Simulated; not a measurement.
# KMgF3, PBE: a self-consistent calculation at fixed positions

Program: an electronic-structure code (development build), plane waves with its own PAW datasets. The cell is strained, with displaced atoms. It was generated, and needn't be a real material.

## Input

Lengths are in Å, energies in eV and positions fractional. Keys for the starting density, mixing and convergence are left out.

```yaml
crystal:
  lattice:
    - [3.941124, -0.023763, 0.032774]
    - [-0.023763, 3.866452, 0.123728]
    - [0.032774, 0.123728, 4.079434]
  atoms:
    - { symbol: K, position: [0.517514, 0.506733, 0.431154] }
    - { symbol: Mg, position: [0.996029, 0.972552, 0.958795] }
    - { symbol: F, position: [0.430152, 0.011495, 0.036301] }
    - { symbol: F, position: [0.942772, 0.503061, 0.988727] }
    - { symbol: F, position: [0.987508, 0.052897, 0.515631] }
kpoints:
  mp_grid: { grid: [5, 5, 5], shift: [0.5, 0.5, 0.0] }
magnetization:
  spin_polarized: false
scf:
  occupations: { method: fermi_dirac }
  lower_state_search: "off"
hamiltonian:
  pseudopotentials: { kind: paw }
  xc: pbe
basis:
  ecutwfc: 420
```

## Result

- Free energy: -5893.7598 eV per cell, -1178.7520 eV per atom (its zero depends on the PAW datasets)
- Energy extrapolated to zero smearing: -5893.7598 eV per cell
- Valence electrons: 40
- k-points at the start of the run: 63
- Spin: not polarised

Electrons near each atom are the smooth valence density's integral over a sphere (radii in Å: K 1.40, Mg 1.40, F 0.96). The spheres may overlap, only waves up to 11 Å⁻¹ are summed, and the values aren't ionic charges.

| Atom | Electrons |
|---|---|
| K 1 | 7.93 |
| Mg 2 | 10.64 |
| F 3 | 6.80 |
| F 4 | 6.79 |
| F 5 | 6.77 |

Long-wave Fourier components of the smooth valence density, as its integral over the cell times exp(-iG·r), in electrons:

| h k l | d, Å | Re | Im |
|---|---|---|---|
| 0 0 1 | 4.073 | 7.99 | -0.97 |
| 1 0 0 | 3.941 | 8.02 | 0.88 |
| 0 1 0 | 3.861 | 7.34 | -0.75 |
| 0 1 1 | 2.894 | 5.69 | 5.21 |
| 1 0 1 | 2.856 | 5.46 | 4.71 |
| 1 0 -1 | 2.808 | 6.46 | -6.85 |
| 1 -1 0 | 2.776 | 6.78 | -3.82 |
| 1 1 0 | 2.740 | 6.48 | -4.37 |
| 0 1 -1 | 2.719 | 5.71 | -0.19 |
| 1 1 1 | 2.335 | -11.3 | 0.84 |
| 1 -1 -1 | 2.330 | -9.53 | -7.60 |
| 1 -1 1 | 2.259 | -9.99 | -5.26 |
| 1 1 -1 | 2.217 | -9.21 | -1.48 |
| 0 0 2 | 2.037 | 18.9 | 3.17 |

This state isn't known to be the ground state.
